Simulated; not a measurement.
# Si2S2Hf2, HSE06: a self-consistent calculation at fixed positions

Program: an electronic-structure code (development build), plane waves with its own PAW datasets. The cell is strained, with displaced atoms. It was generated, and needn't be a real material.

## Input

Lengths are in Å, energies in eV and positions fractional. Keys for the starting density, mixing and convergence are left out.

```yaml
crystal:
  lattice:
    - [3.524341, 0.010476, 0.11004]
    - [0.010476, 3.376189, 0.033576]
    - [0.250091, 0.07631, 8.049841]
  atoms:
    - { symbol: Si, position: [0.077329, 0.070107, 0.992509] }
    - { symbol: Si, position: [0.49715, 0.60071, 0.986623] }
    - { symbol: S, position: [0.989065, 0.504964, 0.616617] }
    - { symbol: S, position: [0.475932, 0.01163, 0.410923] }
    - { symbol: Hf, position: [0.079994, 0.52713, 0.265396] }
    - { symbol: Hf, position: [0.477975, 0.12196, 0.722432] }
kpoints:
  mp_grid: { grid: [3, 3, 1], shift: [0, 0, 0] }
magnetization:
  spin_polarized: false
scf:
  occupations: { method: gaussian, width: 0.0499 }
hamiltonian:
  pseudopotentials: { kind: paw }
  xc: hse06
basis:
  ecutwfc: 420
```

## Result

The hybrid ran on the mesh above. Its free energy and density were then corrected to a 5×5×3 mesh, by adding the change that a PBE run showed between the two meshes.

- Free energy: -34525.7977 eV per cell, -5754.2996 eV per atom (its zero depends on the PAW datasets)
- Valence electrons: 72
- k-points at the start of the run: 5
- Spin: not polarised

Electrons near each atom are the smooth valence density's integral over a sphere (radii in Å: Si 1.40, S 1.32, Hf 1.40). The spheres may overlap, only waves up to 11 Å⁻¹ are summed, and the values aren't ionic charges.

| Atom | Electrons |
|---|---|
| Si 1 | 3.95 |
| Si 2 | 3.93 |
| S 3 | 5.74 |
| S 4 | 5.60 |
| Hf 5 | 24.02 |
| Hf 6 | 24.38 |

Long-wave Fourier components of the smooth valence density, as the integral over the cell of the density times exp(-iG·r), in electrons:

| h k l | d, Å | Re | Im |
|---|---|---|---|
| 0 0 1 | 8.037 | -8.26 | 0.95 |
| 0 0 2 | 4.019 | -33.0 | -2.84 |
| 1 0 0 | 3.519 | -2.41 | -13.0 |
| 0 1 0 | 3.376 | -4.78 | -9.73 |
| 1 0 1 | 3.300 | -5.00 | -29.7 |
| 1 0 -1 | 3.152 | 8.18 | 30.5 |
| 0 1 1 | 3.134 | 14.4 | 28.9 |
| 0 1 -1 | 3.091 | -15.6 | -24.3 |
| 1 0 2 | 2.733 | 1.68 | 13.1 |
| 0 0 3 | 2.679 | 15.3 | 1.26 |
| 0 1 2 | 2.610 | 1.14 | 4.77 |
| 1 0 -2 | 2.570 | -0.75 | 4.82 |
| 0 1 -2 | 2.561 | 9.22 | 10.6 |
| 1 1 0 | 2.442 | -26.3 | 17.1 |

This state isn't known to be the ground state.
